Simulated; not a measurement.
# Pb2Se2, r2SCAN: a self-consistent calculation at fixed positions

Program: an electronic-structure code (development build), plane waves with its own PAW datasets. The cell is a known structure type with other elements put in, at an estimated volume, with no exact symmetry. It was generated, and needn't be a real material.

## Input

Lengths are in Å, energies in eV and positions fractional. Keys for the starting density, mixing and convergence are left out.

```yaml
crystal:
  lattice:
    - [-3.05304804, 6.1014547, 3.04745016]
    - [3.07420591, 0.0051786, 3.05825184]
    - [3.08823389, 3.07274446, -0.00884837]
  atoms:
    - { symbol: Pb, position: [0.016295, 0.059225, 0.997563] }
    - { symbol: Pb, position: [0.476377, 0.385612, 0.029515] }
    - { symbol: Se, position: [0.257355, 0.798932, 0.537708] }
    - { symbol: Se, position: [0.753981, 0.264299, 0.492453] }
kpoints:
  mp_grid: { grid: [3, 5, 5], shift: [0.0, 0.0, 0.5] }
magnetization:
  spin_polarized: false
scf:
  occupations: { method: fermi_dirac }
  lower_state_search: "off"
hamiltonian:
  pseudopotentials: { kind: paw }
  xc: r2scan
basis:
  ecutwfc: 500
```

## Result

- Free energy: -34799.8621 eV per cell, -8699.9655 eV per atom (its zero depends on the PAW datasets)
- Energy extrapolated to zero smearing: -34799.8613 eV per cell
- Valence electrons: 60
- k-points at the start of the run: 38
- Spin: not polarised

Electrons near each atom are the smooth valence density's integral over a sphere (radii in Å: Pb 1.40, Se 1.40). The spheres may overlap, only waves up to 11 Å⁻¹ are summed, and the values aren't ionic charges.

| Atom | Electrons |
|---|---|
| Pb 1 | 11.85 |
| Pb 2 | 11.98 |
| Se 3 | 15.15 |
| Se 4 | 14.96 |

Long-wave Fourier components of the smooth valence density, as its integral over the cell times exp(-iG·r), in electrons:

| h k l | d, Å | Re | Im |
|---|---|---|---|
| 1 0 0 | 7.052 | -0.26 | -2.94 |
| 0 1 1 | 3.712 | -5.22 | -5.86 |
| 1 0 1 | 3.706 | 3.66 | -0.94 |
| 0 1 0 | 3.693 | 4.19 | -9.55 |
| 0 0 1 | 3.556 | -6.58 | 0.81 |
| 1 1 1 | 3.542 | -7.50 | 9.11 |
| 1 -1 0 | 3.534 | -7.97 | -6.23 |
| 2 0 0 | 3.526 | -7.28 | 2.46 |
| 1 -1 -1 | 3.076 | 35.4 | 4.58 |
| 2 0 1 | 3.060 | 36.6 | -4.21 |
| 1 1 0 | 3.060 | 33.1 | -2.87 |
| 1 0 -1 | 2.822 | -2.40 | -3.24 |
| 2 -1 0 | 2.806 | -1.33 | 3.78 |
| 2 1 1 | 2.806 | 6.39 | -10.8 |

This state isn't known to be the ground state.
